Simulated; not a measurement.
# Pt2CeGa3, r2SCAN: a self-consistent calculation at fixed positions

Program: an electronic-structure code (development build), plane waves with its own PAW datasets. The cell is a known structure type with other elements put in, then strained and with its atoms displaced. It was generated, and needn't be a real material.

## Input

Lengths are in Å, energies in eV and positions fractional. Keys for the starting density, mixing and convergence are left out.

```yaml
crystal:
  lattice:
    - [5.539624, -0.002371, -0.000245]
    - [-2.771865, 4.802181, 0.003397]
    - [-0.000193, 0.00298, 4.369224]
  atoms:
    - { symbol: Pt, position: [0.365099, 0.662386, 0.01721] }
    - { symbol: Pt, position: [0.650848, 0.324505, 0.038614] }
    - { symbol: Ce, position: [0.006386, 0.008174, 0.983184] }
    - { symbol: Ga, position: [0.50788, 0.023521, 0.539854] }
    - { symbol: Ga, position: [0.495748, 0.545781, 0.4189] }
    - { symbol: Ga, position: [0.031866, 0.49761, 0.450395] }
kpoints:
  mp_grid: { grid: [4, 4, 4], shift: [0.0, 0.0, 0.5] }
magnetization:
  spin_polarized: false
scf:
  occupations: { method: fermi_dirac }
  lower_state_search: standard
hamiltonian:
  pseudopotentials: { kind: paw }
  xc: r2scan
basis:
  ecutwfc: 500
```

## Result

- Free energy: -43037.1758 eV per cell, -7172.8626 eV per atom (its zero depends on the PAW datasets)
- Energy extrapolated to zero smearing: -43037.0679 eV per cell
- Valence electrons: 87
- k-points at the start of the run: 32
- Spin: not polarised

Electrons near each atom are the smooth valence density's integral over a sphere (radii in Å: Pt 1.40, Ce 1.40, Ga 1.40). The spheres may overlap, only waves up to 11 Å⁻¹ are summed, and the values aren't ionic charges.

| Atom | Electrons |
|---|---|
| Pt 1 | 17.29 |
| Pt 2 | 17.13 |
| Ce 3 | 9.22 |
| Ga 4 | 12.11 |
| Ga 5 | 12.74 |
| Ga 6 | 12.18 |

Long-wave Fourier components of the smooth valence density, as its integral over the cell times exp(-iG·r), in electrons:

| h k l | d, Å | Re | Im |
|---|---|---|---|
| 0 1 0 | 4.801 | -17.1 | 0.32 |
| 1 -1 0 | 4.800 | -14.4 | 5.80 |
| 1 0 0 | 4.797 | -21.6 | -1.34 |
| 0 0 1 | 4.369 | 5.03 | -10.0 |
| 0 1 1 | 3.234 | 1.92 | 10.8 |
| 1 -1 -1 | 3.232 | 5.49 | -0.80 |
| 1 0 1 | 3.231 | -0.15 | 4.34 |
| 1 -1 1 | 3.230 | 7.50 | -4.13 |
| 0 1 -1 | 3.229 | 1.46 | -13.5 |
| 1 0 -1 | 3.229 | -1.21 | -0.61 |
| 1 -2 0 | 2.772 | 16.5 | -11.5 |
| 1 1 0 | 2.770 | 15.0 | 0.55 |
| 2 -1 0 | 2.770 | 15.4 | -1.82 |
| 0 2 0 | 2.401 | 16.0 | -7.43 |

This state isn't known to be the ground state.
